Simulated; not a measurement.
# Sn4F10O2, LDA: a self-consistent calculation at fixed positions

Program: an electronic-structure code (development build), plane waves with its own PAW datasets. The cell is a slab in vacuum. It was generated, and needn't be a real material.

## Input

Lengths are in Å, energies in eV and positions fractional. Keys for the starting density, mixing and convergence are left out.

```yaml
crystal:
  lattice:
    - [5.734297, 0.0, 0.0]
    - [-2.586686, -7.501492, 0.0]
    - [0.0, 0.0, 19.59076984]
  atoms:
    - { symbol: Sn, position: [0.021247, 0.807087, 0.59844165] }
    - { symbol: Sn, position: [0.605624, 0.457668, 0.5779227] }
    - { symbol: Sn, position: [0.118586, 0.545432, 0.45472801] }
    - { symbol: Sn, position: [0.637362, 0.043902, 0.46309562] }
    - { symbol: F, position: [0.815471, 0.512996, 0.39722012] }
    - { symbol: F, position: [0.442583, 0.592724, 0.51644685] }
    - { symbol: F, position: [0.2538, 0.811, 0.43165899] }
    - { symbol: F, position: [0.011181, 0.318385, 0.48622784] }
    - { symbol: F, position: [0.369834, 0.912793, 0.5534972] }
    - { symbol: F, position: [0.539392, 0.277149, 0.51181043] }
    - { symbol: F, position: [0.275298, 0.354903, 0.62228859] }
    - { symbol: F, position: [0.740133, 0.821043, 0.40394732] }
    - { symbol: F, position: [0.892055, 0.949876, 0.53631337] }
    - { symbol: F, position: [0.368987, 0.14584, 0.38218316] }
    - { symbol: O, position: [0.961392, 0.611754, 0.53435253] }
    - { symbol: O, position: [0.319112, 0.501319, 0.37771141] }
kpoints:
  mp_grid: { grid: [4, 3, 1], shift: [0.5, 0.0, 0.0] }
magnetization:
  spin_polarized: false
scf:
  occupations: { method: fermi_dirac }
hamiltonian:
  pseudopotentials: { kind: paw }
  xc: lda
basis:
  ecutwfc: 420
```

## Result

- Free energy: -32555.7063 eV per cell, -2034.7316 eV per atom (its zero depends on the PAW datasets)
- Energy extrapolated to zero smearing: -32555.4929 eV per cell
- Valence electrons: 138
- k-points at the start of the run: 6
- Spin: not polarised

Electrons near each atom are the smooth valence density's integral over a sphere (radii in Å: Sn 1.40, F 0.96, O 0.95). The spheres may overlap, only waves up to 11 Å⁻¹ are summed, and the values aren't ionic charges.

| Atom | Electrons |
|---|---|
| Sn 1 | 12.53 |
| Sn 2 | 12.60 |
| Sn 3 | 13.13 |
| Sn 4 | 11.73 |
| F 5 | 6.60 |
| F 6 | 6.71 |
| F 7 | 6.64 |
| F 8 | 6.77 |
| F 9 | 6.66 |
| F 10 | 6.73 |
| F 11 | 6.63 |
| F 12 | 6.46 |
| F 13 | 6.69 |
| F 14 | 6.43 |
| O 15 | 5.77 |
| O 16 | 5.26 |

Long-wave Fourier components of the smooth valence density, as its integral over the cell times exp(-iG·r), in electrons:

| h k l | d, Å | Re | Im |
|---|---|---|---|
| 0 0 1 | 19.591 | -122 | -2.18 |
| 0 0 2 | 9.795 | 80.8 | 3.01 |
| 0 1 0 | 7.502 | -16.5 | 11.0 |
| 0 1 1 | 7.005 | 12.4 | -10.7 |
| 0 1 -1 | 7.005 | 14.7 | -9.14 |
| 0 0 3 | 6.530 | -32.8 | -1.77 |
| 0 1 2 | 5.956 | -4.59 | 8.02 |
| 0 1 -2 | 5.956 | -8.44 | 5.09 |
| 1 0 0 | 5.421 | -2.25 | -4.56 |
| 1 -1 0 | 5.288 | -5.59 | -11.5 |
| 1 0 1 | 5.225 | 2.13 | 5.67 |
| 1 0 -1 | 5.225 | 1.37 | -1.34 |
| 1 -1 1 | 5.105 | 17.0 | 19.1 |
| 1 -1 -1 | 5.105 | -0.09 | -2.47 |

This state isn't known to be the ground state.
